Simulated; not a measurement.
# P2K4Cd, a composed functional: a self-consistent calculation at fixed positions

Program: an electronic-structure code (development build), plane waves with its own PAW datasets. The cell is a known structure type with other elements put in, at an estimated volume. It was generated, and needn't be a real material.

## Input

Lengths are in Å, energies in eV and positions fractional. Keys for the starting density, mixing and convergence are left out.

```yaml
crystal:
  lattice:
    - [5.770824, 0.0, 0.0]
    - [-2.885412, 4.99768, 0.0]
    - [0.0, -3.331783, 8.651413]
  atoms:
    - { symbol: P, position: [0.07885, 0.1577, 0.23655] }
    - { symbol: P, position: [0.92115, 0.8423, 0.76345] }
    - { symbol: K, position: [0.37662, 0.75324, 0.12986] }
    - { symbol: K, position: [0.62338, 0.24676, 0.87014] }
    - { symbol: K, position: [0.20862, 0.41724, 0.62586] }
    - { symbol: K, position: [0.79138, 0.58276, 0.37414] }
    - { symbol: Cd, position: [0.0, 0.0, 0.0] }
kpoints:
  mp_grid: { grid: [4, 4, 2], shift: [0.0, 0.5, 0.0] }
magnetization:
  spin_polarized: false
scf:
  occupations: { method: fermi_dirac }
  lower_state_search: "off"
hamiltonian:
  pseudopotentials: { kind: paw }
  xc:
    exchange: { pbe: { weight: 1.0, kappa: 1.185, mu: 0.1661 } }
    correlation: lda
basis:
  ecutwfc: 420
```

## Result

- Free energy: -15980.7794 eV per cell, -2282.9685 eV per atom (its zero depends on the PAW datasets)
- Energy extrapolated to zero smearing: -15980.7791 eV per cell
- Valence electrons: 66
- k-points at the start of the run: 12
- Spin: not polarised

Electrons near each atom are the smooth valence density's integral over a sphere (radii in Å: P 1.39, K 1.40, Cd 1.40). The spheres may overlap, only waves up to 11 Å⁻¹ are summed, and the values aren't ionic charges.

| Atom | Electrons |
|---|---|
| P 1 | 4.89 |
| P 2 | 4.89 |
| K 3 | 7.85 |
| K 4 | 7.85 |
| K 5 | 7.83 |
| K 6 | 7.83 |
| Cd 7 | 19.58 |

Long-wave Fourier components of the smooth valence density, as its integral over the cell times exp(-iG·r), in electrons:

| h k l | d, Å | Re | Im |
|---|---|---|---|
| 0 0 1 | 8.651 | 19.4 | 0.00 |
| 0 1 -1 | 4.907 | 17.3 | 0.00 |
| 1 0 0 | 4.907 | 17.3 | 0.00 |
| 1 -1 0 | 4.907 | 17.3 | 0.00 |
| 0 1 0 | 4.664 | 9.18 | 0.00 |
| 1 0 -1 | 4.664 | 9.18 | 0.00 |
| 1 -1 1 | 4.664 | 9.18 | 0.00 |
| 0 0 2 | 4.326 | 8.40 | 0.00 |
| 0 1 -2 | 3.959 | 7.03 | 0.00 |
| 1 0 1 | 3.959 | 7.03 | 0.00 |
| 1 -1 -1 | 3.959 | 7.03 | 0.00 |
| 0 1 1 | 3.600 | 30.7 | 0.00 |
| 1 0 -2 | 3.600 | 30.7 | 0.00 |
| 1 -1 2 | 3.600 | 30.7 | 0.00 |

This state isn't known to be the ground state.
